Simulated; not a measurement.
# Ba2O6B2Mg, r2SCAN: a self-consistent calculation at fixed positions

Program: an electronic-structure code (development build), plane waves with its own PAW datasets. The cell is a crystal's, with a point defect. It was generated, and needn't be a real material. It carries a charge of -1 e.

## Input

Lengths are in Å, energies in eV and positions fractional. Keys for the starting density, mixing and convergence are left out.

```yaml
crystal:
  lattice:
    - [2.600751, 4.564102, 0.094475]
    - [-2.616717, 4.573319, 0.011347]
    - [0.090996, -2.98284, 5.360505]
  atoms:
    - { symbol: Ba, position: [0.240986, 0.20806, 0.679551] }
    - { symbol: Ba, position: [0.787572, 0.783149, 0.337279] }
    - { symbol: O, position: [0.401663, 0.410628, 0.236177] }
    - { symbol: B, position: [0.577536, 0.610859, 0.777827] }
    - { symbol: B, position: [0.249137, 0.707933, 0.228936] }
    - { symbol: O, position: [0.252716, 0.257607, 0.219189] }
    - { symbol: O, position: [0.713062, 0.273015, 0.240988] }
    - { symbol: O, position: [0.738264, 0.292002, 0.764202] }
    - { symbol: O, position: [0.276546, 0.742598, 0.781729] }
    - { symbol: O, position: [0.730608, 0.730829, 0.75596] }
    - { symbol: Mg, position: [0.001647, 0.988398, 0.003376] }
kpoints:
  mp_grid: { grid: [4, 4, 4], shift: [0.0, 0.5, 0.5] }
magnetization:
  spin_polarized: false
scf:
  occupations: { method: fermi_dirac }
  lower_state_search: "off"
hamiltonian:
  pseudopotentials: { kind: paw }
  xc: r2scan
total_charge: -1
basis:
  ecutwfc: 500
```

## Result

- Free energy: -17567.4740 eV per cell, -1597.0431 eV per atom (its zero depends on the PAW datasets)
- Energy extrapolated to zero smearing: -17567.4204 eV per cell
- Valence electrons: 73
- k-points at the start of the run: 32
- Spin: not polarised

Electrons near each atom are the smooth valence density's integral over a sphere (radii in Å: Ba 1.40, O 0.95, B 1.15, Mg 1.40). The spheres may overlap, only waves up to 11 Å⁻¹ are summed, and the values aren't ionic charges.

| Atom | Electrons |
|---|---|
| Ba 1 | 7.56 |
| Ba 2 | 7.64 |
| O 3 | 6.32 |
| B 4 | 5.52 |
| B 5 | 3.89 |
| O 6 | 5.97 |
| O 7 | 5.87 |
| O 8 | 5.91 |
| O 9 | 5.98 |
| O 10 | 6.00 |
| Mg 11 | 9.89 |

Long-wave Fourier components of the smooth valence density, as the integral over the cell of the density times exp(-iG·r), in electrons:

| h k l | d, Å | Re | Im |
|---|---|---|---|
| 0 0 1 | 5.393 | 6.46 | 0.14 |
| 1 0 0 | 4.399 | 1.10 | 0.70 |
| 1 1 -1 | 4.369 | 0.20 | -0.98 |
| 0 1 0 | 4.351 | 1.49 | -3.39 |
| 1 1 0 | 4.018 | 8.02 | 2.35 |
| 0 1 -1 | 3.985 | 13.5 | -2.19 |
| 1 0 -1 | 3.882 | 8.37 | -2.73 |
| 1 0 1 | 3.075 | 2.99 | -0.70 |
| 0 1 1 | 2.995 | -3.23 | 1.71 |
| 1 1 -2 | 2.994 | 3.09 | -3.06 |
| 0 0 2 | 2.696 | -22.4 | 0.14 |
| 1 1 1 | 2.670 | 19.3 | 1.68 |
| 0 1 -2 | 2.655 | 20.3 | 5.05 |
| 1 2 -1 | 2.634 | 11.7 | 2.03 |

This state isn't known to be the ground state.
